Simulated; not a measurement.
# Mg7Ca4, r2SCAN: a self-consistent calculation at fixed positions

Program: an electronic-structure code (development build), plane waves with its own PAW datasets. The cell is a crystal's, with a point defect. It was generated, and needn't be a real material.

## Input

Lengths are in Å, energies in eV and positions fractional. Keys for the starting density, mixing and convergence are left out.

```yaml
crystal:
  lattice:
    - [3.171814, 5.499315, -0.008553]
    - [-3.182428, 5.505443, -0.010666]
    - [0.003427, -0.018001, 10.310684]
  atoms:
    - { symbol: Mg, position: [0.974954, 0.034176, 0.984524] }
    - { symbol: Mg, position: [0.973247, 0.020978, 0.488337] }
    - { symbol: Mg, position: [0.818977, 0.820373, 0.271902] }
    - { symbol: Mg, position: [0.180688, 0.624791, 0.751945] }
    - { symbol: Mg, position: [0.344701, 0.810686, 0.246324] }
    - { symbol: Mg, position: [0.27566, 0.137627, 0.768873] }
    - { symbol: Mg, position: [0.719074, 0.17077, 0.760573] }
    - { symbol: Ca, position: [0.363198, 0.342403, 0.064533] }
    - { symbol: Ca, position: [0.651128, 0.681984, 0.556574] }
    - { symbol: Ca, position: [0.348726, 0.291023, 0.442438] }
    - { symbol: Ca, position: [0.657425, 0.658453, 0.971331] }
kpoints:
  mp_grid: { grid: [4, 3, 2], shift: [0.0, 0.0, 0.5] }
magnetization:
  spin_polarized: false
scf:
  occupations: { method: fermi_dirac }
  lower_state_search: "off"
hamiltonian:
  pseudopotentials: { kind: paw }
  xc: r2scan
basis:
  ecutwfc: 500
```

## Result

- Free energy: -20770.9735 eV per cell, -1888.2703 eV per atom (its zero depends on the PAW datasets)
- Energy extrapolated to zero smearing: -20770.8634 eV per cell
- Valence electrons: 110
- k-points at the start of the run: 12
- Spin: not polarised

Electrons near each atom are the smooth valence density's integral over a sphere (radii in Å: Mg 1.40, Ca 1.40). The spheres may overlap, only waves up to 11 Å⁻¹ are summed, and the values aren't ionic charges.

| Atom | Electrons |
|---|---|
| Mg 1 | 8.81 |
| Mg 2 | 8.78 |
| Mg 3 | 8.80 |
| Mg 4 | 8.79 |
| Mg 5 | 8.79 |
| Mg 6 | 8.83 |
| Mg 7 | 8.85 |
| Ca 8 | 8.31 |
| Ca 9 | 8.30 |
| Ca 10 | 8.31 |
| Ca 11 | 8.31 |

Long-wave Fourier components of the smooth valence density, as its integral over the cell times exp(-iG·r), in electrons:

| h k l | d, Å | Re | Im |
|---|---|---|---|
| 0 0 1 | 10.311 | 1.06 | 7.78 |
| 0 1 0 | 5.507 | 13.9 | 4.41 |
| 1 1 0 | 5.502 | 4.62 | 8.15 |
| 1 0 0 | 5.498 | -2.20 | -3.79 |
| 0 0 2 | 5.155 | -1.19 | 5.47 |
| 0 1 -1 | 4.862 | -17.7 | 0.65 |
| 1 1 -1 | 4.861 | 4.78 | -5.02 |
| 1 0 -1 | 4.854 | -1.87 | -4.11 |
| 0 1 1 | 4.853 | 11.9 | -4.50 |
| 1 0 1 | 4.849 | -0.59 | 2.30 |
| 1 1 1 | 4.847 | 2.45 | 2.31 |
| 1 1 -2 | 3.769 | 6.46 | -9.58 |
| 0 1 -2 | 3.768 | -6.32 | -15.3 |
| 1 0 -2 | 3.763 | 3.95 | 5.64 |

This state isn't known to be the ground state.
